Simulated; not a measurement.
# As, PBE: a self-consistent calculation at fixed positions

Program: an electronic-structure code (development build), plane waves with its own PAW datasets. The cell is a known structure type with other elements put in, at an estimated volume. It was generated, and needn't be a real material.

## Input

Lengths are in Å, energies in eV and positions fractional. Keys for the starting density, mixing and convergence are left out.

```yaml
crystal:
  lattice:
    - [-1.886417, 1.886417, 1.553182]
    - [1.886417, -1.886417, 1.553182]
    - [1.886417, 1.886417, -1.553182]
  atoms:
    - { symbol: As, position: [0.0, 0.0, 0.0] }
kpoints:
  mp_grid: { grid: [7, 7, 7], shift: [0.0, 0.0, 0.0] }
magnetization:
  spin_polarized: false
scf:
  occupations: { method: fermi_dirac }
  lower_state_search: "off"
hamiltonian:
  pseudopotentials: { kind: paw }
  xc: pbe
basis:
  ecutwfc: 420
```

## Result

- Free energy: -4855.5499 eV per cell, -4855.5499 eV per atom (its zero depends on the PAW datasets)
- Energy extrapolated to zero smearing: -4855.5322 eV per cell
- Valence electrons: 15
- k-points at the start of the run: 40
- Spin: not polarised

Electrons near each atom are the smooth valence density's integral over a sphere (radii in Å: As 1.40). The spheres may overlap, only waves up to 11 Å⁻¹ are summed, and the values aren't ionic charges.

| Atom | Electrons |
|---|---|
| As 1 | 13.67 |

Long-wave Fourier components of the smooth valence density, as its integral over the cell times exp(-iG·r), in electrons:

| h k l | d, Å | Re | Im |
|---|---|---|---|
| 1 -1 0 | 2.668 | 9.15 | 0.00 |
| 0 0 1 | 2.668 | 9.15 | 0.00 |
| 0 1 0 | 2.398 | 8.43 | 0.00 |
| 0 1 -1 | 2.398 | 8.43 | 0.00 |
| 1 0 0 | 2.398 | 8.43 | 0.00 |
| 1 0 -1 | 2.398 | 8.43 | 0.00 |
| 1 -1 -1 | 1.886 | 6.70 | 0.00 |
| 1 -1 1 | 1.886 | 6.70 | 0.00 |
| 1 1 -1 | 1.553 | 5.38 | 0.00 |
| 0 1 1 | 1.483 | 5.05 | 0.00 |
| 1 0 1 | 1.483 | 5.05 | 0.00 |
| 1 0 -2 | 1.483 | 5.05 | 0.00 |
| 1 -2 0 | 1.483 | 5.05 | 0.00 |
| 1 -2 1 | 1.483 | 5.05 | 0.00 |

This state isn't known to be the ground state.
